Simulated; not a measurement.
# Cu2S2, HSE06: a self-consistent calculation at fixed positions

Program: an electronic-structure code (development build), plane waves with its own PAW datasets. The cell is a known structure type with other elements put in, at an estimated volume. It was generated, and needn't be a real material.

## Input

Lengths are in Å, energies in eV and positions fractional. Keys for the starting density, mixing and convergence are left out.

```yaml
crystal:
  lattice:
    - [1.86624246, 3.2324243, 0.0]
    - [-1.86624246, 3.2324243, 0.0]
    - [0.0, 0.0, 6.09232269]
  atoms:
    - { symbol: Cu, position: [0.33333, 0.33334, 0.0], spin: 1.0 }
    - { symbol: Cu, position: [0.66666, 0.66667, 0.5], spin: -1.0 }
    - { symbol: S, position: [0.33333, 0.33334, 0.385] }
    - { symbol: S, position: [0.66666, 0.66667, 0.885] }
kpoints:
  mp_grid: { grid: [3, 3, 2], shift: [0, 0, 0] }
magnetization:
  spin_polarized: true
scf:
  occupations: { method: fermi_dirac }
hamiltonian:
  pseudopotentials: { kind: paw }
  xc: hse06
basis:
  ecutwfc: 420
```

## Result

The hybrid ran on the mesh above. Its free energy and density were then corrected to a 6×6×3 mesh, by adding the change that a PBE run showed between the two meshes.

- Free energy: -15053.6577 eV per cell, -3763.4144 eV per atom (its zero depends on the PAW datasets)
- Valence electrons: 50
- k-points at the start of the run: 6
- Spin: collinear
- Total spin moment of the cell: about -0.3 μB

Electrons near each atom are the smooth valence density's integral over a sphere (radii in Å: Cu 1.40, S 1.32). The spheres may overlap, only waves up to 11 Å⁻¹ are summed, and the values aren't ionic charges. The spin moments are the program's own, from other spheres that don't overlap.

| Atom | Electrons | Spin moment, μB |
|---|---|---|
| Cu 1 | 18.81 | -0.06 |
| Cu 2 | 18.81 | -0.06 |
| S 3 | 5.36 | -0.06 |
| S 4 | 5.36 | -0.06 |

Long-wave Fourier components of the smooth valence density, as its integral over the cell times exp(-iG·r), in electrons:

| h k l | d, Å | Re | Im |
|---|---|---|---|
| 0 1 0 | 3.232 | -17.9 | 0.00 |
| 1 0 0 | 3.232 | -17.9 | 0.00 |
| 1 1 0 | 3.232 | -17.9 | 0.00 |
| 0 0 2 | 3.046 | 29.9 | 5.23 |
| 0 1 1 | 2.855 | -2.69 | -21.6 |
| 0 1 -1 | 2.855 | 2.69 | -21.6 |
| 1 0 1 | 2.855 | -2.69 | -21.6 |
| 1 0 -1 | 2.855 | 2.69 | -21.6 |
| 1 1 1 | 2.855 | 2.69 | 21.6 |
| 1 1 -1 | 2.855 | -2.69 | 21.6 |
| 0 1 2 | 2.217 | -12.5 | -1.20 |
| 0 1 -2 | 2.217 | -12.5 | 1.20 |
| 1 0 2 | 2.217 | -12.5 | -1.20 |
| 1 0 -2 | 2.217 | -12.5 | 1.20 |

This state isn't known to be the ground state.
